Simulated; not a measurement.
# GdBa2Al3, PBE: a self-consistent calculation at fixed positions

Program: an electronic-structure code (development build), plane waves with its own PAW datasets. The cell is disordered. It was generated, and needn't be a real material.

## Input

Lengths are in Å, energies in eV and positions fractional. Keys for the starting density, mixing and convergence are left out.

```yaml
crystal:
  lattice:
    - [5.543992, 0.14907, 1.007975]
    - [0.433463, 5.372413, -1.225604]
    - [1.07925, 0.670003, 5.856934]
  atoms:
    - { symbol: Gd, position: [0.943855, 0.032166, 0.281246] }
    - { symbol: Ba, position: [0.562572, 0.159455, 0.948531] }
    - { symbol: Ba, position: [0.068985, 0.553456, 0.57801] }
    - { symbol: Al, position: [0.292329, 0.04093, 0.59665] }
    - { symbol: Al, position: [0.48905, 0.646767, 0.771409] }
    - { symbol: Al, position: [0.684672, 0.665087, 0.09489] }
kpoints:
  mp_grid: { grid: [4, 4, 3], shift: [0.5, 0.0, 0.5] }
magnetization:
  spin_polarized: false
scf:
  occupations: { method: fermi_dirac }
  lower_state_search: "off"
hamiltonian:
  pseudopotentials: { kind: paw }
  xc: pbe
basis:
  ecutwfc: 420
```

## Result

- Free energy: -22834.5557 eV per cell, -3805.7593 eV per atom (its zero depends on the PAW datasets)
- Energy extrapolated to zero smearing: -22834.0699 eV per cell
- Valence electrons: 47
- k-points at the start of the run: 24
- Spin: not polarised

Electrons near each atom are the smooth valence density's integral over a sphere (radii in Å: Gd 1.40, Ba 1.40, Al 1.40). The spheres may overlap, only waves up to 11 Å⁻¹ are summed, and the values aren't ionic charges.

| Atom | Electrons |
|---|---|
| Gd 1 | 15.88 |
| Ba 2 | 7.55 |
| Ba 3 | 7.54 |
| Al 4 | 1.97 |
| Al 5 | 2.07 |
| Al 6 | 2.05 |

Long-wave Fourier components of the smooth valence density, as its integral over the cell times exp(-iG·r), in electrons:

| h k l | d, Å | Re | Im |
|---|---|---|---|
| 0 0 1 | 5.559 | -2.14 | -7.08 |
| 0 1 0 | 5.473 | 11.5 | -3.83 |
| 1 0 0 | 5.242 | 10.5 | 4.60 |
| 1 0 1 | 4.777 | -6.32 | -7.36 |
| 0 1 -1 | 4.169 | 5.25 | 9.86 |
| 1 1 0 | 3.998 | 7.51 | 7.79 |
| 0 1 1 | 3.678 | 0.62 | -16.3 |
| 1 -1 1 | 3.622 | 5.85 | -16.7 |
| 1 -1 0 | 3.604 | 3.50 | 3.86 |
| 1 1 1 | 3.576 | -0.61 | -11.7 |
| 1 0 -1 | 3.267 | -13.7 | 13.8 |
| 1 1 -1 | 2.993 | -0.30 | 12.0 |
| 1 0 2 | 2.936 | -12.6 | -3.50 |
| 2 0 1 | 2.794 | 6.71 | -7.04 |

This state isn't known to be the ground state.
